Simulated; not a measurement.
# Si2Ir2Nd, r2SCAN: a self-consistent calculation at fixed positions

Program: an electronic-structure code (development build), plane waves with its own PAW datasets. The cell is a known structure type with other elements put in, at an estimated volume. It was generated, and needn't be a real material.

## Input

Lengths are in Å, energies in eV and positions fractional. Keys for the starting density, mixing and convergence are left out.

```yaml
crystal:
  lattice:
    - [0.0, 4.09388613, 0.0]
    - [4.09388613, 0.0, 0.0]
    - [2.04694357, 2.04694357, -5.19511441]
  atoms:
    - { symbol: Si, position: [0.378, 0.378, 0.244] }
    - { symbol: Si, position: [0.622, 0.622, 0.756] }
    - { symbol: Ir, position: [0.75, 0.25, 0.5] }
    - { symbol: Ir, position: [0.25, 0.75, 0.5] }
    - { symbol: Nd, position: [0.0, 0.0, 0.0] }
kpoints:
  mp_grid: { grid: [5, 5, 4], shift: [0.5, 0.5, 0.5] }
magnetization:
  spin_polarized: false
scf:
  occupations: { method: fermi_dirac }
hamiltonian:
  pseudopotentials: { kind: paw }
  xc: r2scan
basis:
  ecutwfc: 500
```

## Result

- Free energy: -32523.7196 eV per cell, -6504.7439 eV per atom (its zero depends on the PAW datasets)
- Energy extrapolated to zero smearing: -32523.5651 eV per cell
- Valence electrons: 56
- k-points at the start of the run: 50 (the crystal's symmetry wasn't imposed)
- Spin: not polarised

Electrons near each atom are the smooth valence density's integral over a sphere (radii in Å: Si 1.40, Ir 1.40, Nd 1.40). The spheres may overlap, only waves up to 11 Å⁻¹ are summed, and the values aren't ionic charges.

| Atom | Electrons |
|---|---|
| Si 1 | 3.87 |
| Si 2 | 3.87 |
| Ir 3 | 16.20 |
| Ir 4 | 16.20 |
| Nd 5 | 11.51 |

Long-wave Fourier components of the smooth valence density, as its integral over the cell times exp(-iG·r), in electrons:

| h k l | d, Å | Re | Im |
|---|---|---|---|
| 0 0 1 | 5.195 | -17.5 | 0.00 |
| 0 1 1 | 3.809 | 5.82 | 0.00 |
| 1 0 1 | 3.809 | 5.82 | 0.00 |
| 0 1 0 | 3.809 | 5.82 | 0.00 |
| 1 0 0 | 3.809 | 5.82 | 0.00 |
| 1 -1 0 | 2.895 | -11.2 | 0.00 |
| 1 1 1 | 2.895 | -11.2 | 0.00 |
| 0 1 2 | 2.644 | 6.37 | 0.00 |
| 1 0 2 | 2.644 | 6.37 | 0.00 |
| 0 1 -1 | 2.644 | 6.37 | 0.00 |
| 1 0 -1 | 2.644 | 6.37 | 0.00 |
| 0 0 2 | 2.598 | 20.8 | 0.00 |
| 1 1 2 | 2.529 | 21.5 | 0.00 |
| 1 -1 1 | 2.529 | 21.5 | 0.00 |

This state isn't known to be the ground state.
